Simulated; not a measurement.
# Ni2Ti2O6, r2SCAN: a self-consistent calculation at fixed positions

Program: an electronic-structure code (development build), plane waves with its own PAW datasets. The cell is strained, with displaced atoms. It was generated, and needn't be a real material.

## Input

Lengths are in Å, energies in eV and positions fractional. Keys for the starting density, mixing and convergence are left out.

```yaml
crystal:
  lattice:
    - [2.513407, 4.528852, -0.019226]
    - [-2.455159, 4.495223, 0.034359]
    - [-0.068373, -3.000043, 4.597075]
  atoms:
    - { symbol: Ni, position: [0.349559, 0.352333, 0.068289] }
    - { symbol: Ni, position: [0.626747, 0.659263, 0.94647] }
    - { symbol: Ti, position: [0.138239, 0.135651, 0.429575] }
    - { symbol: Ti, position: [0.863422, 0.864884, 0.582456] }
    - { symbol: O, position: [0.580635, 0.961379, 0.755764] }
    - { symbol: O, position: [0.21794, 0.563614, 0.743972] }
    - { symbol: O, position: [0.950296, 0.22299, 0.744314] }
    - { symbol: O, position: [0.42361, 0.059583, 0.258006] }
    - { symbol: O, position: [0.77311, 0.43903, 0.256356] }
    - { symbol: O, position: [0.053205, 0.786327, 0.265113] }
kpoints:
  mp_grid: { grid: [4, 4, 4], shift: [0.5, 0.5, 0.5] }
magnetization:
  spin_polarized: false
scf:
  occupations: { method: gaussian, width: 0.0356 }
  lower_state_search: "off"
hamiltonian:
  pseudopotentials: { kind: paw }
  xc: r2scan
basis:
  ecutwfc: 500
```

## Result

- Free energy: -20116.4507 eV per cell, -2011.6451 eV per atom (its zero depends on the PAW datasets)
- Energy extrapolated to zero smearing: -20116.4472 eV per cell
- Valence electrons: 96
- k-points at the start of the run: 32
- Spin: not polarised

Electrons near each atom are the smooth valence density's integral over a sphere (radii in Å: Ni 1.38, Ti 1.40, O 0.95). The spheres may overlap, only waves up to 11 Å⁻¹ are summed, and the values aren't ionic charges.

| Atom | Electrons |
|---|---|
| Ni 1 | 17.56 |
| Ni 2 | 17.47 |
| Ti 3 | 12.15 |
| Ti 4 | 12.20 |
| O 5 | 5.75 |
| O 6 | 5.78 |
| O 7 | 5.75 |
| O 8 | 5.74 |
| O 9 | 5.75 |
| O 10 | 5.77 |

Long-wave Fourier components of the smooth valence density, as the integral over the cell of the density times exp(-iG·r), in electrons:

| h k l | d, Å | Re | Im |
|---|---|---|---|
| 0 0 1 | 4.601 | 11.4 | -0.69 |
| 1 1 -1 | 4.284 | -5.25 | -0.99 |
| 0 1 0 | 4.154 | -3.39 | -0.02 |
| 1 0 0 | 4.151 | -5.60 | -1.43 |
| 1 1 0 | 3.783 | -12.7 | 0.34 |
| 1 0 -1 | 3.725 | -15.3 | -1.32 |
| 0 1 -1 | 3.633 | -13.0 | -0.31 |
| 1 1 -2 | 2.736 | -31.2 | -3.78 |
| 0 1 1 | 2.725 | -31.2 | 2.11 |
| 1 0 1 | 2.688 | -33.6 | 0.46 |
| 2 1 -1 | 2.588 | 25.8 | 4.64 |
| 1 2 -1 | 2.558 | 25.1 | 1.77 |
| 1 -1 0 | 2.484 | 25.9 | 2.20 |
| 1 1 1 | 2.359 | -3.53 | -0.28 |

This state isn't known to be the ground state. Spin polarisation was switched off, and a magnetic state may lie much lower.
